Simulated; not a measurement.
# Br2O2Dy2, revPBE: a self-consistent calculation at fixed positions

Program: an electronic-structure code (development build), plane waves with its own PAW datasets. The cell is a known structure type with other elements put in, at an estimated volume. It was generated, and needn't be a real material.

## Input

Lengths are in Å, energies in eV and positions fractional. Keys for the starting density, mixing and convergence are left out.

```yaml
crystal:
  lattice:
    - [3.654072, 0.0, 0.0]
    - [0.0, 4.069651, 0.0]
    - [0.0, 0.0, 8.953788]
  atoms:
    - { symbol: Br, position: [0.25, 0.25, 0.16758] }
    - { symbol: Br, position: [0.75, 0.75, 0.83242] }
    - { symbol: O, position: [0.75, 0.75, 0.4679] }
    - { symbol: O, position: [0.25, 0.25, 0.5321] }
    - { symbol: Dy, position: [0.75, 0.25, 0.39341], spin: 5, spin_axis: [0.0, 0.0, 1.0] }
    - { symbol: Dy, position: [0.25, 0.75, 0.60659], spin: -5, spin_axis: [0.0, 0.0, 1.0] }
kpoints:
  mp_grid: { grid: [5, 5, 2], shift: [0.5, 0.0, 0.0] }
magnetization:
  noncollinear: true
  spin_orbit: false
scf:
  occupations: { method: gaussian, width: 0.2019 }
hamiltonian:
  pseudopotentials: { kind: paw }
  xc: revpbe
basis:
  ecutwfc: 420
```

## Result

- Free energy: -27949.9696 eV per cell, -4658.3283 eV per atom (its zero depends on the PAW datasets)
- Energy extrapolated to zero smearing: -27949.8379 eV per cell
- Valence electrons: 66
- k-points at the start of the run: 18
- Spin: spinor wavefunctions
- Total spin moment of the cell: about (0.0, 0.0, 0.0) μB

Electrons near each atom are the smooth valence density's integral over a sphere (radii in Å: Br 1.40, O 0.95, Dy 1.40). The spheres may overlap, only waves up to 11 Å⁻¹ are summed, and the values aren't ionic charges. The spin moments are the program's own, under a smooth weight round each atom that overlaps its neighbours', so an atom can show some of a neighbour's spin and they needn't add up to the total.

| Atom | Electrons | Spin moment (x, y, z), μB |
|---|---|---|
| Br 1 | 6.18 | 0.00, 0.00, 0.02 |
| Br 2 | 6.18 | 0.00, 0.00, -0.02 |
| O 3 | 5.83 | 0.00, 0.00, 0.05 |
| O 4 | 5.83 | 0.00, 0.00, -0.05 |
| Dy 5 | 18.16 | 0.00, 0.00, 4.73 |
| Dy 6 | 18.16 | 0.00, 0.00, -4.73 |

Long-wave Fourier components of the smooth valence density, as the integral over the cell of the density times exp(-iG·r), in electrons:

| h k l | d, Å | Re | Im |
|---|---|---|---|
| 0 0 1 | 8.954 | -34.3 | 0.00 |
| 0 0 2 | 4.477 | 12.2 | 0.00 |
| 0 1 1 | 3.705 | -22.7 | 0.00 |
| 0 1 -1 | 3.705 | 22.7 | 0.00 |
| 1 0 1 | 3.383 | 12.6 | 0.00 |
| 1 0 -1 | 3.383 | -12.6 | 0.00 |
| 0 1 2 | 3.011 | 16.1 | 0.00 |
| 0 1 -2 | 3.011 | -16.1 | 0.00 |
| 0 0 3 | 2.985 | -2.63 | 0.00 |
| 1 0 2 | 2.831 | -31.3 | 0.00 |
| 1 0 -2 | 2.831 | 31.3 | 0.00 |
| 1 1 0 | 2.719 | 10.2 | 0.00 |
| 1 -1 0 | 2.719 | -10.2 | 0.00 |
| 1 1 1 | 2.602 | -11.6 | 0.00 |

A later search on this cell and these settings reached a state 4.8 meV per atom lower, so the state above isn't the ground state. An open f shell has many self-consistent states, and a run often ends in a higher one.
